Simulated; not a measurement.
# Bi2Br2O4Sr2, a composed functional: a self-consistent calculation at fixed positions

Program: an electronic-structure code (development build), plane waves with its own PAW datasets. The cell is a crystal's, with a point defect. It was generated, and needn't be a real material.

## Input

Lengths are in Å, energies in eV and positions fractional. Keys for the starting density, mixing and convergence are left out.

```yaml
crystal:
  lattice:
    - [5.898002, -0.085137, 0.271178]
    - [3.043654, -6.502829, 0.200262]
    - [-0.265461, 0.056944, -5.753935]
  atoms:
    - { symbol: Bi, position: [0.079023, 0.828586, 0.761494] }
    - { symbol: Bi, position: [0.920908, 0.171361, 0.236012] }
    - { symbol: Br, position: [0.247467, 0.981017, 0.984611] }
    - { symbol: O, position: [0.743408, 0.003018, 0.491603] }
    - { symbol: O, position: [0.732708, 0.00634, 0.991778] }
    - { symbol: O, position: [0.254107, 0.007162, 0.494051] }
    - { symbol: Br, position: [0.737102, 0.53356, 0.757341] }
    - { symbol: O, position: [0.236298, 0.490843, 0.245651] }
    - { symbol: Sr, position: [0.37683, 0.207226, 0.736305] }
    - { symbol: Sr, position: [0.591156, 0.77379, 0.260881] }
kpoints:
  mp_grid: { grid: [4, 3, 3], shift: [0.5, 0.5, 0.5] }
magnetization:
  spin_polarized: false
scf:
  occupations: { method: fermi_dirac }
  lower_state_search: "off"
hamiltonian:
  pseudopotentials: { kind: paw }
  xc: { exchange: r2scan, correlation: pbe }
basis:
  ecutwfc: 500
```

## Result

- Free energy: -39783.9745 eV per cell, -3978.3975 eV per atom (its zero depends on the PAW datasets)
- Energy extrapolated to zero smearing: -39783.9733 eV per cell
- Valence electrons: 88
- k-points at the start of the run: 18
- Spin: not polarised

Electrons near each atom are the smooth valence density's integral over a sphere (radii in Å: Bi 1.40, Br 1.40, O 0.95, Sr 1.40). The spheres may overlap, only waves up to 11 Å⁻¹ are summed, and the values aren't ionic charges.

| Atom | Electrons |
|---|---|
| Bi 1 | 13.01 |
| Bi 2 | 12.71 |
| Br 3 | 7.11 |
| O 4 | 5.61 |
| O 5 | 5.65 |
| O 6 | 5.70 |
| Br 7 | 6.13 |
| O 8 | 5.38 |
| Sr 9 | 8.19 |
| Sr 10 | 8.16 |

Long-wave Fourier components of the smooth valence density, as the integral over the cell of the density times exp(-iG·r), in electrons:

| h k l | d, Å | Re | Im |
|---|---|---|---|
| 0 1 0 | 6.457 | 26.5 | 1.18 |
| 0 0 1 | 5.735 | 0.77 | -0.03 |
| 1 1 0 | 5.406 | 6.51 | -0.77 |
| 1 0 0 | 5.295 | 8.15 | -1.21 |
| 0 1 -1 | 4.327 | 6.33 | -1.32 |
| 0 1 1 | 4.250 | -7.90 | 2.64 |
| 1 1 -1 | 4.127 | 11.6 | 1.90 |
| 1 0 -1 | 4.045 | -5.61 | 1.36 |
| 1 1 1 | 3.765 | -5.76 | 0.28 |
| 1 0 1 | 3.752 | 9.12 | 1.41 |
| 1 2 0 | 3.520 | 5.68 | 1.18 |
| 1 -1 0 | 3.428 | 4.16 | 3.00 |
| 0 2 0 | 3.229 | 6.69 | -2.15 |
| 1 2 -1 | 3.097 | 32.7 | 3.09 |

This state isn't known to be the ground state.
